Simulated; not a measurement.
# Cu4Sm4O8, r2SCAN: a self-consistent calculation at fixed positions

Program: an electronic-structure code (development build), plane waves with its own PAW datasets. The cell is strained, with displaced atoms. It was generated, and needn't be a real material.

## Input

Lengths are in Å, energies in eV and positions fractional. Keys for the starting density, mixing and convergence are left out.

```yaml
crystal:
  lattice:
    - [3.695625, 6.382901, -0.019745]
    - [-3.694774, 6.38241, -0.00284]
    - [-0.013291, -2.137693, 5.763072]
  atoms:
    - { symbol: Cu, position: [0.986525, 0.019538, 0.02268], spin: 1.0 }
    - { symbol: Cu, position: [0.991132, 0.487726, 0.009239], spin: 1.0 }
    - { symbol: Cu, position: [0.509052, 0.00318, 0.99637], spin: 1.0 }
    - { symbol: Cu, position: [0.505872, 0.516285, 0.006614], spin: 1.0 }
    - { symbol: Sm, position: [0.253659, 0.242722, 0.484373], spin: -5.0 }
    - { symbol: Sm, position: [0.246678, 0.743321, 0.505418], spin: -5.0 }
    - { symbol: Sm, position: [0.754152, 0.244665, 0.489245], spin: -5.0 }
    - { symbol: Sm, position: [0.726445, 0.754402, 0.501016], spin: -5.0 }
    - { symbol: O, position: [0.052644, 0.047815, 0.320003] }
    - { symbol: O, position: [0.041944, 0.544623, 0.31512] }
    - { symbol: O, position: [0.537934, 0.052183, 0.298118] }
    - { symbol: O, position: [0.565687, 0.540231, 0.320065] }
    - { symbol: O, position: [0.447327, 0.465196, 0.662399] }
    - { symbol: O, position: [0.443551, 0.949793, 0.685029] }
    - { symbol: O, position: [0.933351, 0.45817, 0.682244] }
    - { symbol: O, position: [0.934392, 0.94427, 0.672623] }
kpoints:
  mp_grid: { grid: [3, 3, 3], shift: [0.5, 0.0, 0.0] }
magnetization:
  spin_polarized: true
scf:
  occupations: { method: gaussian, width: 0.0382 }
hamiltonian:
  pseudopotentials: { kind: paw }
  xc: r2scan
basis:
  ecutwfc: 500
```

## Result

- Free energy: -64122.1798 eV per cell, -4007.6362 eV per atom (its zero depends on the PAW datasets)
- Energy extrapolated to zero smearing: -64122.1798 eV per cell
- Valence electrons: 188
- k-points at the start of the run: 14
- Spin: collinear
- Total spin moment of the cell: about -20.0 μB

Electrons near each atom are the smooth valence density's integral over a sphere (radii in Å: Cu 1.40, Sm 1.40, O 0.95). The spheres may overlap, only waves up to 11 Å⁻¹ are summed, and the values aren't ionic charges. The spin moments are the program's own, from other spheres that don't overlap.

| Atom | Electrons | Spin moment, μB |
|---|---|---|
| Cu 1 | 18.96 | 0.04 |
| Cu 2 | 19.01 | 0.05 |
| Cu 3 | 19.28 | 0.04 |
| Cu 4 | 18.72 | 0.03 |
| Sm 5 | 13.65 | -4.99 |
| Sm 6 | 13.70 | -4.91 |
| Sm 7 | 13.70 | -4.96 |
| Sm 8 | 13.72 | -4.95 |
| O 9 | 5.80 | 0.07 |
| O 10 | 5.75 | 0.07 |
| O 11 | 5.77 | 0.05 |
| O 12 | 5.76 | 0.06 |
| O 13 | 5.73 | 0.07 |
| O 14 | 5.76 | 0.07 |
| O 15 | 5.70 | 0.06 |
| O 16 | 5.68 | 0.07 |

Long-wave Fourier components of the smooth valence density, as its integral over the cell times exp(-iG·r), in electrons:

| h k l | d, Å | Re | Im |
|---|---|---|---|
| 0 1 0 | 6.291 | 0.39 | -1.57 |
| 1 0 0 | 6.283 | -1.82 | 5.12 |
| 1 1 0 | 5.980 | -0.46 | -6.13 |
| 0 0 1 | 5.759 | -1.28 | -6.08 |
| 1 1 -1 | 5.142 | -1.09 | -1.43 |
| 1 0 -1 | 4.708 | 1.17 | 6.78 |
| 0 1 -1 | 4.689 | 4.38 | -1.85 |
| 0 1 1 | 3.912 | -3.64 | -2.74 |
| 1 0 1 | 3.897 | 0.69 | 0.64 |
| 1 -1 0 | 3.695 | -0.54 | 5.50 |
| 1 1 1 | 3.571 | -1.84 | -3.86 |
| 2 1 -1 | 3.518 | -4.24 | -0.76 |
| 1 2 -1 | 3.513 | 1.10 | 9.84 |
| 1 2 0 | 3.511 | -1.42 | 7.03 |

This state isn't known to be the ground state. An open f shell has many self-consistent states, and a run often ends in a higher one.
